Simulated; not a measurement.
# Cl4Se4Nb2, LDA: a self-consistent calculation at fixed positions

Program: an electronic-structure code (development build), plane waves with its own PAW datasets. The cell is strained, with displaced atoms. It was generated, and needn't be a real material.

## Input

Lengths are in Å, energies in eV and positions fractional. Keys for the starting density, mixing and convergence are left out.

```yaml
crystal:
  lattice:
    - [6.403669, 0.054063, -0.0965]
    - [-3.148798, 5.681708, -0.077559]
    - [-2.74971, 1.618793, 6.731777]
  atoms:
    - { symbol: Cl, position: [0.553856, 0.388097, 0.217246] }
    - { symbol: Cl, position: [0.436298, 0.645894, 0.789566] }
    - { symbol: Se, position: [0.909436, 0.105237, 0.651386] }
    - { symbol: Se, position: [0.08843, 0.907883, 0.348887] }
    - { symbol: Cl, position: [0.123219, 0.471264, 0.219748] }
    - { symbol: Cl, position: [0.853218, 0.545039, 0.756739] }
    - { symbol: Se, position: [0.241183, 0.049614, 0.822986] }
    - { symbol: Se, position: [0.716942, 0.961522, 0.127601] }
    - { symbol: Nb, position: [0.12469, 0.277642, 0.002915] }
    - { symbol: Nb, position: [0.855288, 0.698275, 0.010913] }
kpoints:
  mp_grid: { grid: [4, 3, 3], shift: [0.0, 0.5, 0.0] }
magnetization:
  spin_polarized: true
  magnetic_field: 97.34
scf:
  occupations: { method: gaussian, width: 0.1288 }
hamiltonian:
  pseudopotentials: { kind: paw }
  xc: lda
total_charge: 1
basis:
  ecutwfc: 420
```

## Result

- Free energy: -34608.7495 eV per cell, -3460.8749 eV per atom (its zero depends on the PAW datasets)
- Energy extrapolated to zero smearing: -34608.7278 eV per cell
- Valence electrons: 117
- k-points at the start of the run: 19
- Spin: collinear
- Total spin moment of the cell: about 0.2 μB

Electrons near each atom are the smooth valence density's integral over a sphere (radii in Å: Cl 1.28, Se 1.40, Nb 1.40). The spheres may overlap, only waves up to 11 Å⁻¹ are summed, and the values aren't ionic charges. The spin moments are the program's own, from other spheres that don't overlap.

| Atom | Electrons | Spin moment, μB |
|---|---|---|
| Cl 1 | 6.19 | 0.01 |
| Cl 2 | 6.17 | 0.00 |
| Se 3 | 15.04 | 0.00 |
| Se 4 | 14.80 | 0.00 |
| Cl 5 | 6.24 | 0.00 |
| Cl 6 | 6.17 | 0.01 |
| Se 7 | 15.11 | 0.00 |
| Se 8 | 14.89 | 0.00 |
| Nb 9 | 11.10 | 0.05 |
| Nb 10 | 11.12 | 0.05 |

Long-wave Fourier components of the smooth valence density, as its integral over the cell times exp(-iG·r), in electrons:

| h k l | d, Å | Re | Im |
|---|---|---|---|
| 0 0 1 | 6.724 | 25.9 | 1.73 |
| 0 1 0 | 5.573 | 25.8 | -0.84 |
| 1 0 0 | 5.441 | 31.9 | 0.96 |
| 1 -1 -1 | 5.235 | 7.97 | 2.05 |
| 1 -1 0 | 5.003 | 25.9 | 1.19 |
| 1 0 -1 | 4.885 | -9.48 | 1.54 |
| 0 1 1 | 4.838 | 3.90 | 3.43 |
| 0 1 -1 | 3.895 | -13.7 | -1.68 |
| 1 0 1 | 3.783 | 2.17 | 4.51 |
| 1 -1 -2 | 3.598 | -35.0 | 3.00 |
| 1 -1 1 | 3.378 | 5.77 | 5.74 |
| 0 0 2 | 3.362 | -15.0 | -4.52 |
| 1 1 0 | 3.297 | 2.94 | -4.05 |
| 1 0 -2 | 3.257 | -27.5 | 5.57 |

This state isn't known to be the ground state.
